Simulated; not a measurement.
# ClF, r2SCAN: a self-consistent calculation at fixed positions

Program: an electronic-structure code (development build), plane waves with its own PAW datasets. The cell is a known structure type with other elements put in, then strained and with its atoms displaced. It was generated, and needn't be a real material.

## Input

Lengths are in Å, energies in eV and positions fractional. Keys for the starting density, mixing and convergence are left out.

```yaml
crystal:
  lattice:
    - [-0.002804, 2.483701, 2.489656]
    - [2.557171, 0.00637, 2.480482]
    - [2.594974, 2.512331, -0.031434]
  atoms:
    - { symbol: Cl, position: [0.024891, 0.922705, 0.083658] }
    - { symbol: F, position: [0.493309, 0.434554, 0.577078] }
kpoints:
  mp_grid: { grid: [6, 6, 6], shift: [0.0, 0.5, 0.5] }
magnetization:
  spin_polarized: false
scf:
  occupations: { method: fermi_dirac }
  lower_state_search: "off"
hamiltonian:
  pseudopotentials: { kind: paw }
  xc: r2scan
basis:
  ecutwfc: 500
```

## Result

- Free energy: -1889.1176 eV per cell, -944.5588 eV per atom (its zero depends on the PAW datasets)
- Energy extrapolated to zero smearing: -1889.0490 eV per cell
- Valence electrons: 14
- k-points at the start of the run: 108
- Spin: not polarised

Electrons near each atom are the smooth valence density's integral over a sphere (radii in Å: Cl 1.28, F 0.96). The spheres may overlap, only waves up to 11 Å⁻¹ are summed, and the values aren't ionic charges.

| Atom | Electrons |
|---|---|
| Cl 1 | 5.77 |
| F 2 | 6.45 |

Long-wave Fourier components of the smooth valence density, as its integral over the cell times exp(-iG·r), in electrons:

| h k l | d, Å | Re | Im |
|---|---|---|---|
| 0 0 1 | 2.951 | -1.88 | 0.84 |
| 1 0 0 | 2.907 | -2.13 | -0.71 |
| 1 1 1 | 2.903 | -2.15 | -0.45 |
| 0 1 0 | 2.894 | -2.02 | -0.63 |
| 0 1 1 | 2.577 | 7.40 | -0.46 |
| 1 1 0 | 2.501 | 6.64 | 2.89 |
| 1 0 1 | 2.495 | 6.25 | -3.61 |
| 1 0 -1 | 1.809 | 3.83 | 2.06 |
| 1 1 2 | 1.805 | 3.68 | -2.30 |
| 1 2 1 | 1.780 | 3.93 | 1.49 |
| 1 -1 0 | 1.780 | 3.83 | -1.72 |
| 0 1 -1 | 1.774 | 2.58 | 3.39 |
| 2 1 1 | 1.758 | 4.12 | -0.25 |
| 0 1 2 | 1.559 | -2.06 | 1.28 |

This state isn't known to be the ground state.
